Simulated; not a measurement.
# CYb3Cd4Au4, r2SCAN: a self-consistent calculation at fixed positions

Program: an electronic-structure code (development build), plane waves with its own PAW datasets. The cell is a crystal's, with a point defect. It was generated, and needn't be a real material.

## Input

Lengths are in Å, energies in eV and positions fractional. Keys for the starting density, mixing and convergence are left out.

```yaml
crystal:
  lattice:
    - [7.205766, -0.107925, -0.255026]
    - [-0.063863, 4.384447, 0.054393]
    - [-0.305276, 0.110032, 8.56571]
  atoms:
    - { symbol: C, position: [0.021552, 0.286755, 0.671044] }
    - { symbol: Yb, position: [0.452753, 0.730868, 0.171822] }
    - { symbol: Yb, position: [0.540121, 0.234238, 0.82673] }
    - { symbol: Yb, position: [0.948725, 0.749908, 0.306306] }
    - { symbol: Cd, position: [0.148486, 0.254465, 0.054596] }
    - { symbol: Cd, position: [0.36376, 0.761596, 0.561244] }
    - { symbol: Cd, position: [0.659051, 0.259789, 0.448594] }
    - { symbol: Cd, position: [0.858073, 0.770224, 0.95217] }
    - { symbol: Au, position: [0.259866, 0.258186, 0.375271] }
    - { symbol: Au, position: [0.225587, 0.709034, 0.875846] }
    - { symbol: Au, position: [0.736614, 0.230738, 0.123937] }
    - { symbol: Au, position: [0.766768, 0.737457, 0.643363] }
kpoints:
  mp_grid: { grid: [3, 4, 2], shift: [0.5, 0.5, 0.5] }
magnetization:
  spin_polarized: false
scf:
  occupations: { method: fermi_dirac }
  lower_state_search: standard
hamiltonian:
  pseudopotentials: { kind: paw }
  xc: r2scan
basis:
  ecutwfc: 500
```

## Result

- Free energy: -127396.0821 eV per cell, -10616.3402 eV per atom (its zero depends on the PAW datasets)
- Energy extrapolated to zero smearing: -127395.8788 eV per cell
- Valence electrons: 232
- k-points at the start of the run: 12
- Spin: not polarised

Electrons near each atom are the smooth valence density's integral over a sphere (radii in Å: C 1.06, Yb 1.40, Cd 1.40, Au 1.40). The spheres may overlap, only waves up to 11 Å⁻¹ are summed, and the values aren't ionic charges.

| Atom | Electrons |
|---|---|
| C 1 | 2.99 |
| Yb 2 | 22.02 |
| Yb 3 | 21.99 |
| Yb 4 | 21.99 |
| Cd 5 | 18.86 |
| Cd 6 | 18.75 |
| Cd 7 | 18.78 |
| Cd 8 | 18.88 |
| Au 9 | 17.90 |
| Au 10 | 17.91 |
| Au 11 | 18.01 |
| Au 12 | 17.85 |

Long-wave Fourier components of the smooth valence density, as its integral over the cell times exp(-iG·r), in electrons:

| h k l | d, Å | Re | Im |
|---|---|---|---|
| 0 0 1 | 8.548 | 13.6 | -16.0 |
| 1 0 0 | 7.190 | -15.4 | 6.70 |
| 1 0 -1 | 5.704 | 17.2 | 9.83 |
| 1 0 1 | 5.321 | 8.96 | -15.5 |
| 0 1 0 | 4.382 | -3.29 | 15.9 |
| 0 0 2 | 4.274 | 9.19 | 7.55 |
| 0 1 1 | 3.938 | -7.08 | -3.12 |
| 0 1 -1 | 3.862 | 9.54 | -3.99 |
| 1 0 -2 | 3.793 | -6.25 | -16.4 |
| 1 -1 0 | 3.790 | -3.68 | -12.9 |
| 1 1 0 | 3.696 | 3.09 | 25.1 |
| 2 0 0 | 3.595 | -20.9 | 11.1 |
| 1 0 2 | 3.565 | 17.2 | 6.78 |
| 1 -1 -1 | 3.541 | -9.75 | 17.6 |

This state isn't known to be the ground state.
